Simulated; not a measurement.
# Bi6O12Ho3Br3, r2SCAN +U: a self-consistent calculation at fixed positions

Program: an electronic-structure code (development build), plane waves with its own PAW datasets. The cell is a slab in vacuum. It was generated, and needn't be a real material.

## Input

Lengths are in Å, energies in eV and positions fractional. Keys for the starting density, mixing and convergence are left out.

```yaml
crystal:
  lattice:
    - [9.826157, 0.0, 0.0]
    - [0.0003, 3.827483, 0.0]
    - [0.0, 0.0, 27.08085831]
  atoms:
    - { symbol: Bi, position: [0.415558, 0.505467, 0.42470688] }
    - { symbol: Bi, position: [0.567972, 0.483103, 0.55671378] }
    - { symbol: Bi, position: [0.705246, 0.546175, 0.68612516] }
    - { symbol: Bi, position: [0.812957, 0.479034, 0.35557876] }
    - { symbol: Bi, position: [0.955488, 0.494715, 0.49578473] }
    - { symbol: Bi, position: [0.101407, 0.488207, 0.62324816] }
    - { symbol: O, position: [0.160414, 0.973435, 0.31387484] }
    - { symbol: O, position: [0.320595, 0.969246, 0.44361839] }
    - { symbol: O, position: [0.471151, 0.976343, 0.57634616] }
    - { symbol: O, position: [0.236141, 0.461521, 0.37040884] }
    - { symbol: O, position: [0.390372, 0.485984, 0.50368698] }
    - { symbol: O, position: [0.55794, 0.489949, 0.63290048] }
    - { symbol: O, position: [0.904691, 0.035706, 0.34486102] }
    - { symbol: O, position: [0.047364, 0.015556, 0.4818743] }
    - { symbol: O, position: [0.187232, 0.001632, 0.6078094] }
    - { symbol: O, position: [0.987484, 0.528728, 0.41014271] }
    - { symbol: O, position: [0.130867, 0.530945, 0.54200207] }
    - { symbol: O, position: [0.284984, 0.502796, 0.67532351] }
    - { symbol: Ho, position: [0.110339, 0.019835, 0.39685509], spin: 4.0 }
    - { symbol: Ho, position: [0.278619, 0.024733, 0.52164881], spin: 4.0 }
    - { symbol: Ho, position: [0.411712, 0.993894, 0.65337654], spin: -4.0 }
    - { symbol: Br, position: [0.536631, 0.011476, 0.33231195] }
    - { symbol: Br, position: [0.674028, 0.018681, 0.46091235] }
    - { symbol: Br, position: [0.843001, 0.007123, 0.59177963] }
kpoints:
  mp_grid: { grid: [2, 5, 1], shift: [0.5, 0.0, 0.0] }
magnetization:
  spin_polarized: true
scf:
  occupations: { method: fermi_dirac }
hamiltonian:
  pseudopotentials: { kind: paw }
  xc: r2scan
  hubbard:
    sites: [{ species: Ho, l: f, u_eff: 7.2 }]
    projectors: all-electron-ortho-atomic
efield:
  axis: 3
  dipole_correction: true
basis:
  ecutwfc: 500
```

## Result

- Free energy: -123671.1825 eV per cell, -5152.9659 eV per atom (its zero depends on the PAW datasets)
- Energy extrapolated to zero smearing: -123671.1293 eV per cell
- Valence electrons: 246
- k-points at the start of the run: 5
- Spin: collinear

Electrons near each atom are the smooth valence density's integral over a sphere (radii in Å: Bi 1.40, O 0.95, Ho 1.40, Br 1.40). The spheres may overlap, only waves up to 11 Å⁻¹ are summed, and the values aren't ionic charges. The spin moments are the program's own, from other spheres that don't overlap.

| Atom | Electrons | Spin moment, μB |
|---|---|---|
| Bi 1 | 12.80 | 0.00 |
| Bi 2 | 12.83 | 0.00 |
| Bi 3 | 12.79 | 0.02 |
| Bi 4 | 12.80 | 0.00 |
| Bi 5 | 12.84 | 0.00 |
| Bi 6 | 12.82 | 0.00 |
| O 7 | 5.16 | -1.57 |
| O 8 | 5.82 | -0.02 |
| O 9 | 5.80 | 0.00 |
| O 10 | 5.57 | -0.34 |
| O 11 | 5.82 | -0.01 |
| O 12 | 5.82 | 0.01 |
| O 13 | 5.73 | -0.05 |
| O 14 | 5.78 | -0.01 |
| O 15 | 5.77 | 0.00 |
| O 16 | 5.72 | -0.02 |
| O 17 | 5.75 | 0.00 |
| O 18 | 5.63 | 0.02 |
| Ho 19 | 18.87 | 3.96 |
| Ho 20 | 18.91 | 3.94 |
| Ho 21 | 18.75 | -3.96 |
| Br 22 | 6.01 | -0.06 |
| Br 23 | 6.11 | 0.00 |
| Br 24 | 6.11 | 0.02 |

Long-wave Fourier components of the smooth valence density, as its integral over the cell times exp(-iG·r), in electrons:

| h k l | d, Å | Re | Im |
|---|---|---|---|
| 0 0 1 | 27.081 | -187 | 10.9 |
| 0 0 2 | 13.540 | 61.5 | -8.26 |
| 1 0 0 | 9.826 | -2.92 | -42.0 |
| 1 0 1 | 9.237 | 1.67 | 8.88 |
| 1 0 -1 | 9.237 | -3.38 | 69.0 |
| 0 0 3 | 9.027 | 33.6 | -4.28 |
| 1 0 2 | 7.953 | 1.68 | 7.43 |
| 1 0 -2 | 7.953 | 11.4 | -64.7 |
| 0 0 4 | 6.770 | -45.2 | 10.5 |
| 1 0 3 | 6.648 | -2.49 | -4.88 |
| 1 0 -3 | 6.648 | -7.05 | 28.8 |
| 1 0 4 | 5.575 | 2.55 | -3.38 |
| 1 0 -4 | 5.575 | -11.5 | 10.8 |
| 0 0 5 | 5.416 | 2.35 | -1.62 |

This state isn't known to be the ground state. An open f shell has many self-consistent states, and a run often ends in a higher one.
